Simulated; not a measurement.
# H12ClO, PBE: a self-consistent calculation at fixed positions

Program: an electronic-structure code (development build), plane waves with its own PAW datasets. The cell is a crystal's, with a point defect. It was generated, and needn't be a real material.

## Input

Lengths are in Å, energies in eV and positions fractional. Keys for the starting density, mixing and convergence are left out.

```yaml
crystal:
  lattice:
    - [0.013693, 2.826362, 2.82835]
    - [2.938378, -0.084119, 2.926162]
    - [2.784931, 2.770727, 0.069328]
  atoms:
    - { symbol: H, position: [0.996676, 0.980733, 0.349406] }
    - { symbol: H, position: [0.314995, 0.660969, 0.019109] }
    - { symbol: H, position: [0.978669, 0.010457, 0.661482] }
    - { symbol: H, position: [0.693267, 0.307209, 0.006795] }
    - { symbol: H, position: [0.341643, 0.981427, 0.03413] }
    - { symbol: H, position: [0.991956, 0.355325, 0.623937] }
    - { symbol: H, position: [0.615071, 0.004478, 0.037794] }
    - { symbol: H, position: [0.992929, 0.735565, 0.311167] }
    - { symbol: H, position: [0.358794, 0.01824, 0.62883] }
    - { symbol: H, position: [0.000692, 0.30082, 0.021067] }
    - { symbol: H, position: [0.628254, 0.013984, 0.341768] }
    - { symbol: H, position: [0.024024, 0.674628, 0.965656] }
    - { symbol: Cl, position: [0.020413, 0.989269, 0.976316] }
    - { symbol: O, position: [0.419761, 0.418973, 0.49759] }
kpoints:
  mp_grid: { grid: [6, 5, 6], shift: [0.0, 0.0, 0.0] }
magnetization:
  spin_polarized: false
scf:
  occupations: { method: fermi_dirac }
  lower_state_search: "off"
hamiltonian:
  pseudopotentials: { kind: paw }
  xc: pbe
basis:
  ecutwfc: 420
```

## Result

- Free energy: -1805.6773 eV per cell, -128.9770 eV per atom (its zero depends on the PAW datasets)
- Energy extrapolated to zero smearing: -1805.6512 eV per cell
- Valence electrons: 25
- k-points at the start of the run: 92
- Spin: not polarised

Electrons near each atom are the smooth valence density's integral over a sphere (radii in Å: H 0.66, Cl 1.28, O 0.95). The spheres may overlap, only waves up to 11 Å⁻¹ are summed, and the values aren't ionic charges.

| Atom | Electrons |
|---|---|
| H 1 | 0.83 |
| H 2 | 0.89 |
| H 3 | 0.91 |
| H 4 | 0.86 |
| H 5 | 0.84 |
| H 6 | 0.76 |
| H 7 | 0.78 |
| H 8 | 1.06 |
| H 9 | 0.90 |
| H 10 | 0.85 |
| H 11 | 0.80 |
| H 12 | 0.87 |
| Cl 13 | 9.56 |
| O 14 | 5.52 |

Long-wave Fourier components of the smooth valence density, as its integral over the cell times exp(-iG·r), in electrons:

| h k l | d, Å | Re | Im |
|---|---|---|---|
| 0 1 0 | 3.414 | 2.38 | -2.01 |
| 1 1 1 | 3.283 | 3.23 | -3.63 |
| 1 0 0 | 3.262 | 1.42 | -2.81 |
| 0 0 1 | 3.178 | 0.72 | -0.04 |
| 0 1 1 | 2.849 | 6.82 | 2.43 |
| 1 1 0 | 2.839 | 5.55 | 3.57 |
| 1 0 1 | 2.838 | 6.64 | 2.17 |
| 1 2 1 | 2.072 | 0.71 | 3.26 |
| 1 -1 0 | 2.061 | 3.04 | -0.45 |
| 0 1 -1 | 2.015 | 2.98 | 1.80 |
| 2 1 1 | 1.999 | 0.62 | 2.79 |
| 1 1 2 | 1.963 | 1.21 | 2.63 |
| 1 0 -1 | 1.955 | 2.99 | 0.68 |
| 0 2 1 | 1.770 | -1.38 | -1.97 |

This state isn't known to be the ground state.
